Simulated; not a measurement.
# Mn2Cu2S4, PBE +U: a self-consistent calculation at fixed positions

Program: an electronic-structure code (development build), plane waves with its own PAW datasets. The cell is a known structure type with other elements put in, at an estimated volume. It was generated, and needn't be a real material.

## Input

Lengths are in Å, energies in eV and positions fractional. Keys for the starting density, mixing and convergence are left out.

```yaml
crystal:
  lattice:
    - [0.0, 5.17373677, 0.0]
    - [5.17373677, 0.0, 0.0]
    - [2.58686789, 2.58686789, -5.06641379]
  atoms:
    - { symbol: Mn, position: [0.0, 0.0, 0.0], spin: -4.5 }
    - { symbol: Mn, position: [0.75, 0.25, 0.5], spin: -4.5 }
    - { symbol: Cu, position: [0.5, 0.5, 0.0], spin: 1.0 }
    - { symbol: Cu, position: [0.25, 0.75, 0.5], spin: 1.0 }
    - { symbol: S, position: [0.375, 0.397, 0.75] }
    - { symbol: S, position: [0.603, 0.125, 0.25] }
    - { symbol: S, position: [0.875, 0.853, 0.75] }
    - { symbol: S, position: [0.147, 0.625, 0.25] }
kpoints:
  mp_grid: { grid: [4, 4, 4], shift: [0.0, 0.0, 0.0] }
magnetization:
  spin_polarized: true
scf:
  occupations: { method: fermi_dirac }
hamiltonian:
  pseudopotentials: { kind: paw }
  xc: pbe
  hubbard:
    projectors: all-electron-ortho-atomic
    sites:
      - { species: Cu, l: d, u_eff: 1.45 }
      - { species: Mn, l: d, u_eff: 1.44 }
      - { species: S, l: p, u_eff: 0.0 }
    v: [{ species: [Cu, S], l: [d, p], v: 1.1, r_cut: 2.593 }]
basis:
  ecutwfc: 420
```

## Result

- Free energy: -24657.5927 eV per cell, -3082.1991 eV per atom (its zero depends on the PAW datasets)
- Energy extrapolated to zero smearing: -24657.5465 eV per cell
- Valence electrons: 92
- k-points at the start of the run: 13
- Spin: collinear
- Total spin moment of the cell: about -8.0 μB

Electrons near each atom are the smooth valence density's integral over a sphere (radii in Å: Mn 1.40, Cu 1.40, S 1.32). The spheres may overlap, only waves up to 11 Å⁻¹ are summed, and the values aren't ionic charges. The spin moments are the program's own, from other spheres that don't overlap.

| Atom | Electrons | Spin moment, μB |
|---|---|---|
| Mn 1 | 14.47 | -3.71 |
| Mn 2 | 14.47 | -3.71 |
| Cu 3 | 19.23 | 0.12 |
| Cu 4 | 19.23 | 0.12 |
| S 5 | 5.69 | 0.06 |
| S 6 | 5.69 | 0.06 |
| S 7 | 5.69 | 0.06 |
| S 8 | 5.69 | 0.06 |

Long-wave Fourier components of the smooth valence density, as its integral over the cell times exp(-iG·r), in electrons:

| h k l | d, Å | Re | Im |
|---|---|---|---|
| 0 1 1 | 4.608 | -5.08 | -5.08 |
| 1 0 1 | 4.608 | -5.08 | 5.08 |
| 0 1 0 | 4.608 | -5.08 | 5.08 |
| 1 0 0 | 4.608 | -5.08 | -5.08 |
| 1 1 0 | 2.966 | 49.4 | 10.3 |
| 1 1 2 | 2.966 | 49.4 | -10.3 |
| 1 -1 1 | 2.966 | 49.4 | 10.3 |
| 1 -1 -1 | 2.966 | 49.4 | -10.3 |
| 0 1 2 | 2.828 | -3.74 | 3.74 |
| 0 1 -1 | 2.828 | -3.74 | -3.74 |
| 1 0 2 | 2.828 | -3.74 | -3.74 |
| 1 0 -1 | 2.828 | -3.74 | 3.74 |
| 0 2 1 | 2.587 | 38.1 | 0.00 |
| 2 0 1 | 2.587 | 38.1 | 0.00 |

This state isn't known to be the ground state.
